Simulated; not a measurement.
# Au7K4Ge2, PBE: a self-consistent calculation at fixed positions

Program: an electronic-structure code (development build), plane waves with its own PAW datasets. The cell is disordered. It was generated, and needn't be a real material.

## Input

Lengths are in Å, energies in eV and positions fractional. Keys for the starting density, mixing and convergence are left out.

```yaml
crystal:
  lattice:
    - [7.888678, 0.59954, 1.299432]
    - [0.661556, 7.355168, 1.911353]
    - [-0.071787, -0.07516, 6.396828]
  atoms:
    - { symbol: Au, position: [0.474241, 0.205825, 0.312228] }
    - { symbol: K, position: [0.31528, 0.81498, 0.210074] }
    - { symbol: K, position: [0.03533, 0.873487, 0.702744] }
    - { symbol: Au, position: [0.960404, 0.655845, 0.349089] }
    - { symbol: Au, position: [0.274857, 0.500134, 0.619845] }
    - { symbol: Au, position: [0.092087, 0.282187, 0.479267] }
    - { symbol: Au, position: [0.445614, 0.767065, 0.677967] }
    - { symbol: Au, position: [0.123387, 0.394612, 0.035229] }
    - { symbol: Au, position: [0.306865, 0.134163, 0.800359] }
    - { symbol: Ge, position: [0.639842, 0.988118, 0.754632] }
    - { symbol: Ge, position: [0.830488, 0.163968, 0.158429] }
    - { symbol: K, position: [0.684291, 0.388221, 0.574916] }
    - { symbol: K, position: [0.730997, 0.58996, 0.009791] }
kpoints:
  mp_grid: { grid: [3, 3, 3], shift: [0.5, 0.0, 0.5] }
magnetization:
  spin_polarized: false
scf:
  occupations: { method: fermi_dirac }
  lower_state_search: "off"
hamiltonian:
  pseudopotentials: { kind: paw }
  xc: pbe
basis:
  ecutwfc: 420
```

## Result

- Free energy: -106785.0738 eV per cell, -8214.2364 eV per atom (its zero depends on the PAW datasets)
- Energy extrapolated to zero smearing: -106784.9850 eV per cell
- Valence electrons: 197
- k-points at the start of the run: 14
- Spin: not polarised

Electrons near each atom are the smooth valence density's integral over a sphere (radii in Å: Au 1.40, K 1.40, Ge 1.40). The spheres may overlap, only waves up to 11 Å⁻¹ are summed, and the values aren't ionic charges.

| Atom | Electrons |
|---|---|
| Au 1 | 17.63 |
| K 2 | 7.87 |
| K 3 | 7.89 |
| Au 4 | 17.73 |
| Au 5 | 17.82 |
| Au 6 | 17.78 |
| Au 7 | 17.79 |
| Au 8 | 17.73 |
| Au 9 | 17.81 |
| Ge 10 | 12.65 |
| Ge 11 | 12.42 |
| K 12 | 7.90 |
| K 13 | 7.90 |

Long-wave Fourier components of the smooth valence density, as the integral over the cell of the density times exp(-iG·r), in electrons:

| h k l | d, Å | Re | Im |
|---|---|---|---|
| 1 0 0 | 7.812 | -0.02 | -32.6 |
| 0 1 0 | 7.302 | -10.5 | -23.9 |
| 0 0 1 | 6.177 | -23.4 | 12.4 |
| 1 1 0 | 5.851 | -38.1 | 8.67 |
| 0 1 1 | 5.313 | -6.01 | 9.59 |
| 1 0 1 | 5.122 | 22.8 | -15.8 |
| 1 -1 0 | 4.935 | -14.3 | 17.8 |
| 1 1 1 | 4.915 | 7.92 | -13.0 |
| 1 0 -1 | 4.609 | -15.4 | 37.6 |
| 0 1 -1 | 4.283 | 25.3 | -17.2 |
| 1 -1 -1 | 4.009 | 21.6 | -12.3 |
| 2 0 0 | 3.906 | 2.27 | 1.23 |
| 1 1 -1 | 3.795 | -16.8 | -6.53 |
| 1 -1 1 | 3.718 | -22.1 | 14.7 |

This state isn't known to be the ground state.
